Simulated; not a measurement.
# Lu7Te2Pd2, r2SCAN: a self-consistent calculation at fixed positions

Program: an electronic-structure code (development build), plane waves with its own PAW datasets. The cell is disordered. It was generated, and needn't be a real material.

## Input

Lengths are in Å, energies in eV and positions fractional. Keys for the starting density, mixing and convergence are left out.

```yaml
crystal:
  lattice:
    - [5.776492, 0.106667, -2.299073]
    - [0.017831, 6.543261, -0.613497]
    - [0.148731, -1.296943, 8.338035]
  atoms:
    - { symbol: Lu, position: [0.785194, 0.306338, 0.753803] }
    - { symbol: Te, position: [0.759043, 0.396133, 0.363553] }
    - { symbol: Lu, position: [0.286461, 0.974576, 0.494805] }
    - { symbol: Lu, position: [0.153646, 0.550285, 0.146953] }
    - { symbol: Pd, position: [0.643995, 0.511653, 0.05864] }
    - { symbol: Pd, position: [0.528522, 0.705593, 0.741659] }
    - { symbol: Lu, position: [0.893908, 0.813119, 0.61692] }
    - { symbol: Lu, position: [0.924755, 0.974398, 0.024553] }
    - { symbol: Lu, position: [0.311434, 0.142814, 0.900159] }
    - { symbol: Lu, position: [0.583105, 0.950648, 0.239533] }
    - { symbol: Te, position: [0.222957, 0.425095, 0.479258] }
kpoints:
  mp_grid: { grid: [3, 3, 3], shift: [0.5, 0.0, 0.0] }
magnetization:
  spin_polarized: false
scf:
  occupations: { method: fermi_dirac }
  lower_state_search: "off"
hamiltonian:
  pseudopotentials: { kind: paw }
  xc: r2scan
basis:
  ecutwfc: 500
```

## Result

- Free energy: -131168.4861 eV per cell, -11924.4078 eV per atom (its zero depends on the PAW datasets)
- Energy extrapolated to zero smearing: -131168.3120 eV per cell
- Valence electrons: 243
- k-points at the start of the run: 14
- Spin: not polarised

Electrons near each atom are the smooth valence density's integral over a sphere (radii in Å: Lu 1.40, Te 1.40, Pd 1.40). The spheres may overlap, only waves up to 11 Å⁻¹ are summed, and the values aren't ionic charges.

| Atom | Electrons |
|---|---|
| Lu 1 | 22.77 |
| Te 2 | 14.22 |
| Lu 3 | 22.83 |
| Lu 4 | 22.78 |
| Pd 5 | 17.26 |
| Pd 6 | 17.24 |
| Lu 7 | 22.83 |
| Lu 8 | 22.78 |
| Lu 9 | 22.84 |
| Lu 10 | 22.82 |
| Te 11 | 14.24 |

Long-wave Fourier components of the smooth valence density, as its integral over the cell times exp(-iG·r), in electrons:

| h k l | d, Å | Re | Im |
|---|---|---|---|
| 0 0 1 | 7.666 | 8.34 | 4.33 |
| 0 1 0 | 6.367 | 15.4 | 5.25 |
| 1 0 0 | 5.818 | -0.51 | 11.7 |
| 1 0 -1 | 5.690 | 11.4 | 6.00 |
| 0 1 -1 | 5.611 | -10.7 | -22.1 |
| 1 1 -1 | 4.586 | -14.7 | -7.44 |
| 0 1 1 | 4.403 | 5.02 | -4.56 |
| 1 -1 0 | 4.372 | 1.41 | -10.8 |
| 1 1 0 | 4.221 | -9.30 | -8.51 |
| 1 0 1 | 4.009 | -9.93 | 13.9 |
| 1 -1 -1 | 3.966 | -1.60 | -19.0 |
| 1 0 -2 | 3.885 | 12.5 | -18.2 |
| 0 0 2 | 3.833 | 7.77 | -22.1 |
| 0 1 -2 | 3.704 | -29.6 | -15.0 |

This state isn't known to be the ground state.
